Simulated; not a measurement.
# Mo2Cd3O8, a composed functional: a self-consistent calculation at fixed positions

Program: an electronic-structure code (development build), plane waves with its own PAW datasets. The cell is a crystal's, with a point defect. It was generated, and needn't be a real material.

## Input

Lengths are in Å, energies in eV and positions fractional. Keys for the starting density, mixing and convergence are left out.

```yaml
crystal:
  lattice:
    - [-0.103578, 5.468287, -0.004586]
    - [5.737146, -0.103578, -0.011882]
    - [2.829684, 2.687334, -5.983044]
  atoms:
    - { symbol: Mo, position: [0.379699, 0.120058, 0.754103] }
    - { symbol: Mo, position: [0.624572, 0.873624, 0.250534] }
    - { symbol: Cd, position: [0.883732, 0.62077, 0.742399] }
    - { symbol: Cd, position: [0.123201, 0.380383, 0.250168] }
    - { symbol: O, position: [0.138976, 0.275588, 0.917712] }
    - { symbol: O, position: [0.786353, 0.954629, 0.411186] }
    - { symbol: O, position: [0.449316, 0.806071, 0.916472] }
    - { symbol: O, position: [0.299798, 0.634354, 0.421667] }
    - { symbol: O, position: [0.878853, 0.720367, 0.083072] }
    - { symbol: O, position: [0.226365, 0.05476, 0.586408] }
    - { symbol: O, position: [0.544463, 0.193703, 0.09174] }
    - { symbol: O, position: [0.697014, 0.366746, 0.580156] }
    - { symbol: Cd, position: [0.479193, 0.611806, 0.709482] }
kpoints:
  mp_grid: { grid: [4, 4, 3], shift: [0.5, 0.5, 0.5] }
magnetization:
  spin_polarized: false
scf:
  occupations: { method: fermi_dirac, width: 0.0438 }
  lower_state_search: "off"
hamiltonian:
  pseudopotentials: { kind: paw }
  xc: { exchange: r2scan, correlation: pbe }
basis:
  ecutwfc: 500
```

## Result

- Free energy: -39282.4368 eV per cell, -3021.7259 eV per atom (its zero depends on the PAW datasets)
- Energy extrapolated to zero smearing: -39282.4229 eV per cell
- Valence electrons: 136
- k-points at the start of the run: 24
- Spin: not polarised

Electrons near each atom are the smooth valence density's integral over a sphere (radii in Å: Mo 1.40, Cd 1.40, O 0.95). The spheres may overlap, only waves up to 11 Å⁻¹ are summed, and the values aren't ionic charges.

| Atom | Electrons |
|---|---|
| Mo 1 | 13.55 |
| Mo 2 | 13.28 |
| Cd 3 | 18.63 |
| Cd 4 | 18.31 |
| O 5 | 5.68 |
| O 6 | 5.70 |
| O 7 | 5.72 |
| O 8 | 5.68 |
| O 9 | 5.59 |
| O 10 | 5.67 |
| O 11 | 5.62 |
| O 12 | 5.74 |
| Cd 13 | 19.18 |

Long-wave Fourier components of the smooth valence density, as its integral over the cell times exp(-iG·r), in electrons:

| h k l | d, Å | Re | Im |
|---|---|---|---|
| 0 0 1 | 5.975 | -5.12 | 16.8 |
| 0 1 1 | 5.178 | -9.98 | -15.6 |
| 0 1 0 | 5.161 | -17.3 | 11.1 |
| 1 0 1 | 4.974 | 2.52 | -16.7 |
| 1 0 0 | 4.967 | -11.8 | -3.15 |
| 1 -1 0 | 4.031 | 7.94 | 10.8 |
| 1 1 1 | 3.885 | 5.56 | 14.4 |
| 1 -1 -1 | 3.345 | -37.4 | -11.1 |
| 1 -1 1 | 3.339 | 33.1 | 6.12 |
| 0 1 2 | 3.278 | 17.0 | -1.14 |
| 0 1 -1 | 3.265 | 14.6 | 7.66 |
| 1 1 2 | 3.263 | 31.6 | 1.44 |
| 1 1 0 | 3.251 | -33.3 | -6.59 |
| 1 0 2 | 3.222 | 9.43 | 6.96 |

This state isn't known to be the ground state.
